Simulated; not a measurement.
# MnLiPd2, r2SCAN: a self-consistent calculation at fixed positions

Program: an electronic-structure code (development build), plane waves with its own PAW datasets. The cell is a known structure type with other elements put in, then strained and with its atoms displaced. It was generated, and needn't be a real material.

## Input

Lengths are in Å, energies in eV and positions fractional. Keys for the starting density, mixing and convergence are left out.

```yaml
crystal:
  lattice:
    - [-0.061077, 2.964343, 2.790728]
    - [2.890915, -0.011418, 2.741069]
    - [2.910935, 2.934705, -0.031438]
  atoms:
    - { symbol: Mn, position: [0.006563, 0.974342, 0.996645] }
    - { symbol: Li, position: [0.521164, 0.499681, 0.474099] }
    - { symbol: Pd, position: [0.272347, 0.230093, 0.241309] }
    - { symbol: Pd, position: [0.779973, 0.776622, 0.769475] }
kpoints:
  mp_grid: { grid: [5, 5, 5], shift: [0.0, 0.0, 0.5] }
magnetization:
  spin_polarized: false
scf:
  occupations: { method: methfessel_paxton, width: 0.022 }
  lower_state_search: "off"
hamiltonian:
  pseudopotentials: { kind: paw }
  xc: r2scan
basis:
  ecutwfc: 500
```

## Result

- Free energy: -18078.7433 eV per cell, -4519.6858 eV per atom (its zero depends on the PAW datasets)
- Energy extrapolated to zero smearing: -18078.7432 eV per cell
- Valence electrons: 54
- k-points at the start of the run: 63
- Spin: not polarised

Electrons near each atom are the smooth valence density's integral over a sphere (radii in Å: Mn 1.40, Li 1.40, Pd 1.40). The spheres may overlap, only waves up to 11 Å⁻¹ are summed, and the values aren't ionic charges.

| Atom | Electrons |
|---|---|
| Mn 1 | 15.08 |
| Li 2 | 3.64 |
| Pd 3 | 17.64 |
| Pd 4 | 17.72 |

Long-wave Fourier components of the smooth valence density, as its integral over the cell times exp(-iG·r), in electrons:

| h k l | d, Å | Re | Im |
|---|---|---|---|
| 1 0 0 | 3.387 | 9.70 | -0.30 |
| 0 0 1 | 3.343 | 11.3 | -0.19 |
| 0 1 0 | 3.308 | 12.5 | 1.68 |
| 1 1 1 | 3.293 | 2.62 | 2.87 |
| 1 0 1 | 2.955 | -10.2 | 4.37 |
| 0 1 1 | 2.930 | -10.3 | 3.41 |
| 1 1 0 | 2.781 | -9.55 | 4.94 |
| 1 -1 0 | 2.095 | 24.7 | -4.02 |
| 1 1 2 | 2.067 | 23.2 | -2.11 |
| 1 0 -1 | 2.046 | 24.1 | -2.89 |
| 2 1 1 | 2.031 | 22.5 | -4.82 |
| 0 1 -1 | 2.019 | 23.8 | 1.01 |
| 1 2 1 | 1.989 | 21.6 | -0.95 |
| 2 0 1 | 1.785 | 3.59 | 0.37 |

This state isn't known to be the ground state.
